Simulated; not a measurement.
# P4Br4GaCo2Fe, a composed functional: a self-consistent calculation at fixed positions

Program: an electronic-structure code (development build), plane waves with its own PAW datasets. The cell is a stack of two films. It was generated, and needn't be a real material.

## Input

Lengths are in Å, energies in eV and positions fractional. Keys for the starting density, mixing and convergence are left out.

```yaml
crystal:
  lattice:
    - [4.2078, 0.025077, 0.042372]
    - [2.125617, 3.633255, 0.083346]
    - [0.182896, 0.309824, 17.492395]
  atoms:
    - { symbol: P, position: [0.143194, 0.20163, 0.049476] }
    - { symbol: P, position: [0.446654, 0.556742, 0.255797] }
    - { symbol: P, position: [0.798539, 0.875939, 0.455526] }
    - { symbol: P, position: [0.104238, 0.224864, 0.659269] }
    - { symbol: Br, position: [0.802685, 0.892188, 0.149036] }
    - { symbol: Br, position: [0.140629, 0.203464, 0.355818] }
    - { symbol: Br, position: [0.459062, 0.548391, 0.564204] }
    - { symbol: Br, position: [0.788602, 0.89189, 0.753288] }
    - { symbol: Ga, position: [0.459752, 0.818483, 0.970007] }
    - { symbol: Co, position: [0.481599, 0.795053, 0.836258] }
    - { symbol: Co, position: [0.761081, 0.167288, 0.925706] }
    - { symbol: Fe, position: [0.129552, 0.463329, 0.877301] }
kpoints:
  mp_grid: { grid: [5, 5, 1], shift: [0.0, 0.5, 0.5] }
magnetization:
  spin_polarized: false
scf:
  occupations: { method: gaussian, width: 0.0163 }
  lower_state_search: "off"
hamiltonian:
  pseudopotentials: { kind: paw }
  xc: { exchange: slater, correlation: pbe }
basis:
  ecutwfc: 420
```

## Result

- Free energy: -31579.8642 eV per cell, -2631.6554 eV per atom (its zero depends on the PAW datasets)
- Energy extrapolated to zero smearing: -31579.8620 eV per cell
- Valence electrons: 111
- k-points at the start of the run: 13
- Spin: not polarised

Electrons near each atom are the smooth valence density's integral over a sphere (radii in Å: P 1.39, Br 1.40, Ga 1.40, Co 1.39, Fe 1.40). The spheres may overlap, only waves up to 11 Å⁻¹ are summed, and the values aren't ionic charges.

| Atom | Electrons |
|---|---|
| P 1 | 4.29 |
| P 2 | 3.70 |
| P 3 | 3.73 |
| P 4 | 3.80 |
| Br 5 | 5.80 |
| Br 6 | 5.77 |
| Br 7 | 5.78 |
| Br 8 | 6.19 |
| Ga 9 | 12.54 |
| Co 10 | 16.93 |
| Co 11 | 16.56 |
| Fe 12 | 15.55 |

Long-wave Fourier components of the smooth valence density, as its integral over the cell times exp(-iG·r), in electrons:

| h k l | d, Å | Re | Im |
|---|---|---|---|
| 0 0 1 | 17.482 | 38.5 | 30.4 |
| 0 0 2 | 8.741 | 9.83 | 39.2 |
| 0 0 3 | 5.827 | -11.5 | 27.1 |
| 0 0 4 | 4.370 | -18.3 | 7.26 |
| 1 1 0 | 3.655 | -4.63 | -8.84 |
| 1 0 0 | 3.619 | -11.0 | 1.96 |
| 0 1 0 | 3.619 | 6.39 | 7.49 |
| 1 1 1 | 3.603 | 2.66 | -8.88 |
| 0 1 1 | 3.568 | -0.07 | 1.75 |
| 1 1 -1 | 3.553 | -6.66 | -0.88 |
| 1 0 1 | 3.544 | -7.13 | -3.28 |
| 1 0 -1 | 3.544 | -6.96 | 11.3 |
| 0 1 -1 | 3.520 | 13.2 | 4.33 |
| 0 0 5 | 3.496 | -6.23 | 2.34 |

This state isn't known to be the ground state.
